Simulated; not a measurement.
# Rb2B2H8, a composed functional: a self-consistent calculation at fixed positions

Program: an electronic-structure code (development build), plane waves with its own PAW datasets. The cell is strained, with displaced atoms. It was generated, and needn't be a real material.

## Input

Lengths are in Å, energies in eV and positions fractional. Keys for the starting density, mixing and convergence are left out.

```yaml
crystal:
  lattice:
    - [0.025074, 5.012034, 0.012746]
    - [5.091518, 0.025074, 0.037157]
    - [2.529287, 2.508603, -3.979201]
  atoms:
    - { symbol: Rb, position: [0.252032, 0.252188, 0.519353] }
    - { symbol: Rb, position: [0.762588, 0.762694, 0.469882] }
    - { symbol: B, position: [0.521055, 0.987072, 0.003862] }
    - { symbol: B, position: [0.005925, 0.506265, 0.993534] }
    - { symbol: H, position: [0.454247, 0.196599, 0.852428] }
    - { symbol: H, position: [0.80171, 0.308749, 0.153981] }
    - { symbol: H, position: [0.719821, 0.942945, 0.849359] }
    - { symbol: H, position: [0.027528, 0.560666, 0.161635] }
    - { symbol: H, position: [0.526542, 0.048551, 0.178894] }
    - { symbol: H, position: [0.211831, 0.449371, 0.83516] }
    - { symbol: H, position: [0.296755, 0.799237, 0.158025] }
    - { symbol: H, position: [0.962386, 0.719275, 0.833982] }
kpoints:
  mp_grid: { grid: [4, 4, 5], shift: [0.5, 0.5, 0.0] }
magnetization:
  spin_polarized: false
scf:
  occupations: { method: fermi_dirac }
  lower_state_search: "off"
hamiltonian:
  pseudopotentials: { kind: paw }
  xc: { exchange: { b88: 0.73, pbe: 0.27 }, correlation: pbe }
basis:
  ecutwfc: 420
```

## Result

- Free energy: -6993.5756 eV per cell, -582.7980 eV per atom (its zero depends on the PAW datasets)
- Energy extrapolated to zero smearing: -6993.5756 eV per cell
- Valence electrons: 32
- k-points at the start of the run: 40
- Spin: not polarised

Electrons near each atom are the smooth valence density's integral over a sphere (radii in Å: Rb 1.40, B 1.15, H 0.66). The spheres may overlap, only waves up to 11 Å⁻¹ are summed, and the values aren't ionic charges.

| Atom | Electrons |
|---|---|
| Rb 1 | 7.57 |
| Rb 2 | 7.57 |
| B 3 | 4.14 |
| B 4 | 4.18 |
| H 5 | 0.85 |
| H 6 | 0.91 |
| H 7 | 0.93 |
| H 8 | 0.90 |
| H 9 | 0.88 |
| H 10 | 0.88 |
| H 11 | 0.88 |
| H 12 | 0.88 |

Long-wave Fourier components of the smooth valence density, as its integral over the cell times exp(-iG·r), in electrons:

| h k l | d, Å | Re | Im |
|---|---|---|---|
| 0 1 0 | 4.325 | 0.44 | 0.39 |
| 0 1 1 | 4.268 | 1.44 | 0.13 |
| 1 0 0 | 4.258 | 0.47 | 0.13 |
| 1 0 1 | 4.239 | 1.53 | 0.48 |
| 0 0 1 | 4.004 | -3.25 | -0.41 |
| 1 1 1 | 3.589 | 3.03 | -0.24 |
| 1 -1 0 | 3.554 | 3.32 | 0.07 |
| 1 1 0 | 2.691 | -11.1 | 2.99 |
| 1 -1 1 | 2.667 | -10.9 | 2.27 |
| 1 1 2 | 2.655 | -10.8 | -1.94 |
| 1 -1 -1 | 2.649 | -10.4 | -2.04 |
| 0 2 1 | 2.546 | 8.60 | -0.28 |
| 2 0 1 | 2.506 | 8.71 | -0.67 |
| 0 1 -1 | 2.378 | -1.02 | 0.27 |

This state isn't known to be the ground state.
